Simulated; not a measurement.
# Ge2Al2Nd, PBE with spin-orbit coupling: a self-consistent calculation at fixed positions

Program: an electronic-structure code (development build), plane waves with its own PAW datasets. The cell is strained, with displaced atoms. It was generated, and needn't be a real material.

## Input

Lengths are in Å, energies in eV and positions fractional. Keys for the starting density, mixing and convergence are left out.

```yaml
crystal:
  lattice:
    - [2.238522, 3.8096, 0.089704]
    - [-2.167141, 3.768389, 0.129503]
    - [-0.063692, 0.202542, 6.908017]
  atoms:
    - { symbol: Ge, position: [0.299917, 0.341316, 0.259526] }
    - { symbol: Ge, position: [0.678772, 0.701502, 0.748772] }
    - { symbol: Al, position: [0.325252, 0.320065, 0.646617] }
    - { symbol: Al, position: [0.610608, 0.646282, 0.385452] }
    - { symbol: Nd, position: [0.995807, 0.005407, 0.927695], spin: 3, spin_axis: [0.50651, 0.862, 0.0203] }
kpoints:
  mp_grid: { grid: [5, 5, 3], shift: [0.0, 0.5, 0.5] }
magnetization:
  noncollinear: true
  spin_orbit: true
scf:
  occupations: { method: fermi_dirac }
hamiltonian:
  pseudopotentials: { kind: paw_fr }
  xc: pbe
basis:
  ecutwfc: 420
```

## Result

- Free energy: -17004.3953 eV per cell, -3400.8791 eV per atom (its zero depends on the PAW datasets)
- Energy extrapolated to zero smearing: -17004.3121 eV per cell
- Valence electrons: 48
- k-points at the start of the run: 75
- Spin: spinor wavefunctions
- Total spin moment of the cell: about (-0.6, 2.3, 2.7) μB

Electrons near each atom are the smooth valence density's integral over a sphere (radii in Å: Ge 1.40, Al 1.40, Nd 1.40). The spheres may overlap, only waves up to 11 Å⁻¹ are summed, and the values aren't ionic charges. The spin moments are the program's own, under a smooth weight round each atom that overlaps its neighbours', so an atom can show some of a neighbour's spin and they needn't add up to the total.

| Atom | Electrons | Spin moment (x, y, z), μB |
|---|---|---|
| Ge 1 | 12.94 | 0.00, -0.01, -0.01 |
| Ge 2 | 13.31 | 0.00, 0.01, 0.02 |
| Al 3 | 2.14 | -0.01, 0.02, 0.02 |
| Al 4 | 1.96 | 0.00, 0.00, 0.00 |
| Nd 5 | 11.63 | -0.48, 1.95, 2.29 |

Long-wave Fourier components of the smooth valence density, as its integral over the cell times exp(-iG·r), in electrons:

| h k l | d, Å | Re | Im |
|---|---|---|---|
| 0 0 1 | 6.898 | 6.76 | 5.51 |
| 1 0 0 | 3.840 | -0.94 | -0.57 |
| 1 1 0 | 3.784 | -7.18 | 0.76 |
| 0 1 0 | 3.775 | -1.88 | 0.86 |
| 0 0 2 | 3.449 | -16.3 | 7.31 |
| 1 1 1 | 3.402 | 21.8 | 1.62 |
| 0 1 1 | 3.377 | -9.92 | 6.07 |
| 1 0 1 | 3.374 | -10.8 | 2.87 |
| 1 0 -1 | 3.336 | 25.8 | -1.35 |
| 0 1 -1 | 3.250 | 24.5 | -5.48 |
| 1 1 -1 | 3.239 | -6.81 | -2.15 |
| 1 1 2 | 2.627 | 15.0 | 3.08 |
| 0 1 2 | 2.606 | 11.6 | 2.61 |
| 1 0 2 | 2.583 | 10.6 | 4.44 |

This state isn't known to be the ground state. An open f shell has many self-consistent states, and a run often ends in a higher one.
